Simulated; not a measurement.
# O8Si4Ni2, PBE: a self-consistent calculation at fixed positions

Program: an electronic-structure code (development build), plane waves with its own PAW datasets. The cell is a known structure type with other elements put in, then strained and with its atoms displaced. It was generated, and needn't be a real material.

## Input

Lengths are in Å, energies in eV and positions fractional. Keys for the starting density, mixing and convergence are left out.

```yaml
crystal:
  lattice:
    - [4.989248, 2.94303, 0.067621]
    - [5.033108, -3.016457, -0.009444]
    - [1.480838, -0.069713, -4.490084]
  atoms:
    - { symbol: O, position: [0.46004, 0.792245, 0.045916] }
    - { symbol: O, position: [0.222701, 0.497493, 0.509714] }
    - { symbol: O, position: [0.501983, 0.2389, 0.976418] }
    - { symbol: O, position: [0.798144, 0.530615, 0.507952] }
    - { symbol: Si, position: [0.921443, 0.744671, 0.406523] }
    - { symbol: Si, position: [0.311303, 0.05292, 0.09862] }
    - { symbol: Si, position: [0.101338, 0.293691, 0.606355] }
    - { symbol: Si, position: [0.686771, 0.885765, 0.916501] }
    - { symbol: Ni, position: [0.371029, 0.64916, 0.776253] }
    - { symbol: Ni, position: [0.639088, 0.332172, 0.259193] }
    - { symbol: O, position: [0.945174, 0.77009, 0.055778] }
    - { symbol: O, position: [0.220491, 0.031725, 0.47017] }
    - { symbol: O, position: [0.030669, 0.200835, 0.983151] }
    - { symbol: O, position: [0.764446, 0.96317, 0.547357] }
kpoints:
  mp_grid: { grid: [4, 4, 4], shift: [0.0, 0.0, 0.0] }
magnetization:
  spin_polarized: false
scf:
  occupations: { method: fermi_dirac }
  lower_state_search: "off"
hamiltonian:
  pseudopotentials: { kind: paw }
  xc: pbe
basis:
  ecutwfc: 420
```

## Result

- Free energy: -18755.6795 eV per cell, -1339.6914 eV per atom (its zero depends on the PAW datasets)
- Energy extrapolated to zero smearing: -18755.5849 eV per cell
- Valence electrons: 100
- k-points at the start of the run: 36
- Spin: not polarised

Electrons near each atom are the smooth valence density's integral over a sphere (radii in Å: O 0.95, Si 1.40, Ni 1.38). The spheres may overlap, only waves up to 11 Å⁻¹ are summed, and the values aren't ionic charges.

| Atom | Electrons |
|---|---|
| O 1 | 6.20 |
| O 2 | 5.96 |
| O 3 | 5.75 |
| O 4 | 5.93 |
| Si 5 | 8.44 |
| Si 6 | 8.39 |
| Si 7 | 7.16 |
| Si 8 | 7.36 |
| Ni 9 | 17.59 |
| Ni 10 | 17.55 |
| O 11 | 6.05 |
| O 12 | 5.96 |
| O 13 | 5.96 |
| O 14 | 6.14 |

Long-wave Fourier components of the smooth valence density, as its integral over the cell times exp(-iG·r), in electrons:

| h k l | d, Å | Re | Im |
|---|---|---|---|
| 0 1 0 | 5.066 | -10.3 | 0.94 |
| 1 0 0 | 5.039 | -15.6 | -0.18 |
| 1 1 0 | 4.768 | 19.8 | 1.09 |
| 0 0 1 | 4.497 | 1.62 | -0.99 |
| 1 1 1 | 3.930 | 6.93 | -2.29 |
| 0 1 1 | 3.724 | -14.3 | -0.62 |
| 1 0 1 | 3.617 | 11.4 | -3.48 |
| 1 0 -1 | 3.143 | -25.6 | -1.65 |
| 0 1 -1 | 3.091 | 23.8 | 3.44 |
| 1 -1 0 | 2.979 | -2.79 | -0.03 |
| 1 1 -1 | 2.862 | 1.84 | -1.12 |
| 1 2 0 | 2.811 | -12.1 | -5.15 |
| 2 1 0 | 2.798 | -27.2 | -2.73 |
| 1 2 1 | 2.763 | -29.2 | -0.98 |

This state isn't known to be the ground state.
